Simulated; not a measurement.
# O3Sn2K2, r2SCAN: a self-consistent calculation at fixed positions

Program: an electronic-structure code (development build), plane waves with its own PAW datasets. The cell is strained, with displaced atoms. It was generated, and needn't be a real material.

## Input

Lengths are in Å, energies in eV and positions fractional. Keys for the starting density, mixing and convergence are left out.

```yaml
crystal:
  lattice:
    - [2.925904, 1.68021, 4.640791]
    - [-2.906782, 1.70021, 4.621522]
    - [0.026882, -3.357958, 4.623009]
  atoms:
    - { symbol: O, position: [0.999976, 0.988752, 0.489377] }
    - { symbol: O, position: [0.496205, 0.99794, 0.014872] }
    - { symbol: O, position: [0.982778, 0.517309, 0.995479] }
    - { symbol: Sn, position: [0.237712, 0.234036, 0.242619] }
    - { symbol: Sn, position: [0.757741, 0.751905, 0.770554] }
    - { symbol: K, position: [0.994881, 0.004204, 0.995589] }
    - { symbol: K, position: [0.481082, 0.504469, 0.502816] }
kpoints:
  mp_grid: { grid: [4, 4, 4], shift: [0.5, 0.0, 0.0] }
magnetization:
  spin_polarized: false
scf:
  occupations: { method: fermi_dirac, width: 0.0926 }
  lower_state_search: "off"
hamiltonian:
  pseudopotentials: { kind: paw }
  xc: r2scan
basis:
  ecutwfc: 500
```

## Result

- Free energy: -16870.5893 eV per cell, -2410.0842 eV per atom (its zero depends on the PAW datasets)
- Energy extrapolated to zero smearing: -16870.5893 eV per cell
- Valence electrons: 64
- k-points at the start of the run: 32
- Spin: not polarised

Electrons near each atom are the smooth valence density's integral over a sphere (radii in Å: O 0.95, Sn 1.40, K 1.40). The spheres may overlap, only waves up to 11 Å⁻¹ are summed, and the values aren't ionic charges.

| Atom | Electrons |
|---|---|
| O 1 | 5.80 |
| O 2 | 5.83 |
| O 3 | 5.83 |
| Sn 4 | 12.73 |
| Sn 5 | 12.90 |
| K 6 | 7.87 |
| K 7 | 7.87 |

Long-wave Fourier components of the smooth valence density, as its integral over the cell times exp(-iG·r), in electrons:

| h k l | d, Å | Re | Im |
|---|---|---|---|
| 0 1 0 | 4.752 | 6.62 | 1.14 |
| 1 0 0 | 4.745 | 6.78 | -0.10 |
| 0 0 1 | 4.739 | 7.25 | -0.49 |
| 1 1 1 | 4.628 | -20.4 | -0.93 |
| 1 0 1 | 4.100 | -12.6 | 2.26 |
| 1 1 0 | 4.089 | -12.6 | -0.39 |
| 0 1 1 | 4.062 | -12.5 | -1.04 |
| 0 1 -1 | 2.924 | 21.3 | 2.12 |
| 1 -1 0 | 2.916 | 21.3 | -0.76 |
| 1 0 -1 | 2.906 | 21.2 | 1.75 |
| 2 1 1 | 2.868 | 20.2 | 0.37 |
| 1 2 1 | 2.858 | 20.2 | 0.07 |
| 1 1 2 | 2.856 | 20.0 | 1.52 |
| 1 -1 1 | 2.493 | -10.5 | -0.92 |

This state isn't known to be the ground state.
